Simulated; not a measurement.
# CoLaO3, a composed functional: a self-consistent calculation at fixed positions

Program: an electronic-structure code (development build), plane waves with its own PAW datasets. The cell is a known structure type with other elements put in, then strained and with its atoms displaced. It was generated, and needn't be a real material.

## Input

Lengths are in Å, energies in eV and positions fractional. Keys for the starting density, mixing and convergence are left out.

```yaml
crystal:
  lattice:
    - [3.846452, -0.04084, -0.020195]
    - [-0.04084, 3.870296, -0.029583]
    - [-0.020195, -0.029583, 3.894162]
  atoms:
    - { symbol: Co, position: [0.534974, 0.457545, 0.513327], spin: 3.0 }
    - { symbol: La, position: [0.962327, 0.985209, 0.915594] }
    - { symbol: O, position: [0.454191, 0.505762, 0.901263] }
    - { symbol: O, position: [0.968169, 0.465039, 0.516009] }
    - { symbol: O, position: [0.553343, 0.02341, 0.48009] }
kpoints:
  mp_grid: { grid: [3, 3, 3], shift: [0, 0, 0] }
magnetization:
  spin_polarized: true
scf:
  occupations: { method: fermi_dirac }
hamiltonian:
  pseudopotentials: { kind: paw }
  xc:
    exchange: pbe
    correlation: pbe
    exx: [{ coeff: 0.314, omega: 1.17 }, { coeff: 0.068 }]
basis:
  ecutwfc: 420
```

## Result

The hybrid ran on the mesh above. Its free energy and density were then corrected to a 5×5×5 mesh, by adding the change that a PBE run showed between the two meshes.

- Free energy: -13081.5191 eV per cell, -2616.3038 eV per atom (its zero depends on the PAW datasets)
- Valence electrons: 46
- k-points at the start of the run: 14
- Spin: collinear, with every site's spin moment under 0.01 μB

Electrons near each atom are the smooth valence density's integral over a sphere (radii in Å: Co 1.39, La 1.40, O 0.95). The spheres may overlap, only waves up to 11 Å⁻¹ are summed, and the values aren't ionic charges.

| Atom | Electrons |
|---|---|
| Co 1 | 19.42 |
| La 2 | 8.17 |
| O 3 | 5.93 |
| O 4 | 5.85 |
| O 5 | 5.84 |

Long-wave Fourier components of the smooth valence density, as the integral over the cell of the density times exp(-iG·r), in electrons:

| h k l | d, Å | Re | Im |
|---|---|---|---|
| 0 0 1 | 3.894 | -14.9 | 6.96 |
| 0 1 0 | 3.869 | -12.7 | -4.80 |
| 1 0 0 | 3.846 | -12.7 | 5.61 |
| 0 1 -1 | 2.766 | 10.8 | 7.78 |
| 1 -1 0 | 2.757 | 9.51 | -2.86 |
| 1 0 -1 | 2.751 | 10.8 | -4.42 |
| 0 1 1 | 2.724 | 10.8 | 2.37 |
| 1 0 1 | 2.722 | 11.0 | -5.87 |
| 1 1 0 | 2.699 | 11.4 | 2.91 |
| 1 -1 1 | 2.254 | 2.01 | 9.25 |
| 1 -1 -1 | 2.247 | 2.54 | 1.56 |
| 1 1 -1 | 2.237 | 0.87 | -3.33 |
| 1 1 1 | 2.200 | -0.31 | 4.41 |
| 0 0 2 | 1.947 | 16.4 | 2.47 |

This state isn't known to be the ground state. A hybrid can settle in a wrong state on a partly filled d or f shell, so these values are doubtful.
